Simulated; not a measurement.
# C6Rb6Pd3, a composed functional: a self-consistent calculation at fixed positions

Program: an electronic-structure code (development build), plane waves with its own PAW datasets. The cell is a slab in vacuum. It was generated, and needn't be a real material.

## Input

Lengths are in Å, energies in eV and positions fractional. Keys for the starting density, mixing and convergence are left out.

```yaml
crystal:
  lattice:
    - [5.296804, 0.0, 0.0]
    - [0.094773, -5.274231, 0.0]
    - [0.0, 0.0, 29.77059234]
  atoms:
    - { symbol: C, position: [0.368735, 0.243947, 0.33905505] }
    - { symbol: C, position: [0.358299, 0.719564, 0.49898959] }
    - { symbol: C, position: [0.342237, 0.201283, 0.66013535] }
    - { symbol: C, position: [0.607082, 0.240042, 0.33898369] }
    - { symbol: C, position: [0.603527, 0.719396, 0.49901246] }
    - { symbol: C, position: [0.580313, 0.206073, 0.65943094] }
    - { symbol: Rb, position: [0.2673, 0.737037, 0.39355124] }
    - { symbol: Rb, position: [0.252802, 0.213023, 0.55339797] }
    - { symbol: Rb, position: [0.231923, 0.691213, 0.71448334] }
    - { symbol: Rb, position: [0.716902, 0.74785, 0.28551666] }
    - { symbol: Rb, position: [0.70331, 0.229129, 0.44640901] }
    - { symbol: Rb, position: [0.69094, 0.710394, 0.60738004] }
    - { symbol: Pd, position: [0.99437, 0.238263, 0.33946122] }
    - { symbol: Pd, position: [0.984744, 0.719714, 0.50078079] }
    - { symbol: Pd, position: [0.965089, 0.203765, 0.6601756] }
kpoints:
  mp_grid: { grid: [4, 4, 1], shift: [0.5, 0.5, 0.0] }
magnetization:
  spin_polarized: false
scf:
  occupations: { method: fermi_dirac, width: 0.1102 }
  lower_state_search: "off"
hamiltonian:
  pseudopotentials: { kind: paw }
  xc: { exchange: { pbe: 0.58, rpw86: 0.42 }, correlation: pbe }
efield:
  axis: 3
  dipole_correction: true
basis:
  ecutwfc: 420
```

## Result

- Free energy: -42185.5491 eV per cell, -2812.3699 eV per atom (its zero depends on the PAW datasets)
- Energy extrapolated to zero smearing: -42185.5462 eV per cell
- Valence electrons: 132
- k-points at the start of the run: 8
- Spin: not polarised

Electrons near each atom are the smooth valence density's integral over a sphere (radii in Å: C 1.06, Rb 1.40, Pd 1.40). The spheres may overlap, only waves up to 11 Å⁻¹ are summed, and the values aren't ionic charges.

| Atom | Electrons |
|---|---|
| C 1 | 4.27 |
| C 2 | 4.21 |
| C 3 | 4.28 |
| C 4 | 4.25 |
| C 5 | 4.18 |
| C 6 | 4.25 |
| Rb 7 | 7.47 |
| Rb 8 | 7.47 |
| Rb 9 | 7.45 |
| Rb 10 | 7.45 |
| Rb 11 | 7.47 |
| Rb 12 | 7.47 |
| Pd 13 | 17.50 |
| Pd 14 | 17.55 |
| Pd 15 | 17.50 |

Long-wave Fourier components of the smooth valence density, as its integral over the cell times exp(-iG·r), in electrons:

| h k l | d, Å | Re | Im |
|---|---|---|---|
| 0 0 1 | 29.771 | -88.4 | 0.01 |
| 0 0 2 | 14.885 | 5.43 | -0.17 |
| 0 0 3 | 9.924 | 33.5 | 0.33 |
| 0 0 4 | 7.443 | -7.08 | -0.22 |
| 0 0 5 | 5.954 | -35.9 | -0.17 |
| 1 0 0 | 5.296 | 25.7 | 2.45 |
| 0 1 0 | 5.274 | 1.47 | -9.36 |
| 1 0 1 | 5.214 | -9.92 | -0.02 |
| 1 0 -1 | 5.214 | -24.5 | -3.03 |
| 0 1 1 | 5.193 | -0.37 | 2.18 |
| 0 1 -1 | 5.193 | 0.37 | -0.82 |
| 1 0 2 | 4.990 | 0.48 | -0.77 |
| 1 0 -2 | 4.990 | -0.64 | -0.01 |
| 0 1 2 | 4.971 | -3.52 | 19.4 |

This state isn't known to be the ground state.
